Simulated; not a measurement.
# Ge2Co2As2F2, PBE +U: a self-consistent calculation at fixed positions

Program: an electronic-structure code (development build), plane waves with its own PAW datasets. The cell is a known structure type with other elements put in, then strained and with its atoms displaced. It was generated, and needn't be a real material.

## Input

Lengths are in Å, energies in eV and positions fractional. Keys for the starting density, mixing and convergence are left out.

```yaml
crystal:
  lattice:
    - [3.748732, -0.07967, 0.007855]
    - [-0.07967, 3.738216, -0.017503]
    - [0.016376, -0.036489, 7.891246]
  atoms:
    - { symbol: Ge, position: [0.229676, 0.223288, 0.134277] }
    - { symbol: Ge, position: [0.754228, 0.738144, 0.861478] }
    - { symbol: Co, position: [0.763346, 0.247934, 0.508191] }
    - { symbol: Co, position: [0.232877, 0.754627, 0.485802] }
    - { symbol: As, position: [0.25389, 0.219144, 0.65063] }
    - { symbol: As, position: [0.732108, 0.718794, 0.335737] }
    - { symbol: F, position: [0.744517, 0.260516, 0.983241] }
    - { symbol: F, position: [0.243826, 0.70115, 0.992049] }
kpoints:
  mp_grid: { grid: [5, 5, 3], shift: [0.5, 0.5, 0.5] }
magnetization:
  spin_polarized: true
scf:
  occupations: { method: fermi_dirac, width: 0.0109 }
hamiltonian:
  pseudopotentials: { kind: paw }
  xc: pbe
  hubbard:
    projectors: all-electron-ortho-atomic
    sites: [{ species: Co, l: d, u_eff: 2.81 }]
basis:
  ecutwfc: 420
```

## Result

- Free energy: -30164.7808 eV per cell, -3770.5976 eV per atom (its zero depends on the PAW datasets)
- Energy extrapolated to zero smearing: -30164.7806 eV per cell
- Valence electrons: 106
- k-points at the start of the run: 38
- Spin: collinear
- Total spin moment of the cell: about 0.9 μB

Electrons near each atom are the smooth valence density's integral over a sphere (radii in Å: Ge 1.40, Co 1.39, As 1.40, F 0.96). The spheres may overlap, only waves up to 11 Å⁻¹ are summed, and the values aren't ionic charges. The spin moments are the program's own, from other spheres that don't overlap.

| Atom | Electrons | Spin moment, μB |
|---|---|---|
| Ge 1 | 12.57 | 0.00 |
| Ge 2 | 12.70 | 0.00 |
| Co 3 | 17.37 | 0.49 |
| Co 4 | 17.39 | 0.45 |
| As 5 | 14.69 | -0.01 |
| As 6 | 14.52 | -0.01 |
| F 7 | 6.77 | 0.00 |
| F 8 | 6.78 | 0.00 |

Long-wave Fourier components of the smooth valence density, as its integral over the cell times exp(-iG·r), in electrons:

| h k l | d, Å | Re | Im |
|---|---|---|---|
| 0 0 1 | 7.891 | -17.4 | 0.00 |
| 0 0 2 | 3.946 | 27.4 | 2.01 |
| 1 0 0 | 3.746 | 2.77 | 0.06 |
| 0 1 0 | 3.736 | -0.60 | -0.15 |
| 1 0 1 | 3.389 | -0.29 | 0.56 |
| 0 1 -1 | 3.388 | -6.80 | -1.05 |
| 1 0 -1 | 3.379 | -1.19 | 0.58 |
| 0 1 1 | 3.364 | 2.48 | 1.93 |
| 0 1 -2 | 2.725 | 36.2 | 3.44 |
| 1 0 2 | 2.722 | -29.4 | -3.39 |
| 1 0 -2 | 2.711 | 34.7 | -0.37 |
| 1 -1 0 | 2.703 | 2.61 | -3.73 |
| 0 1 2 | 2.700 | -38.3 | -7.83 |
| 0 0 3 | 2.630 | -10.3 | 2.71 |

This state isn't known to be the ground state.
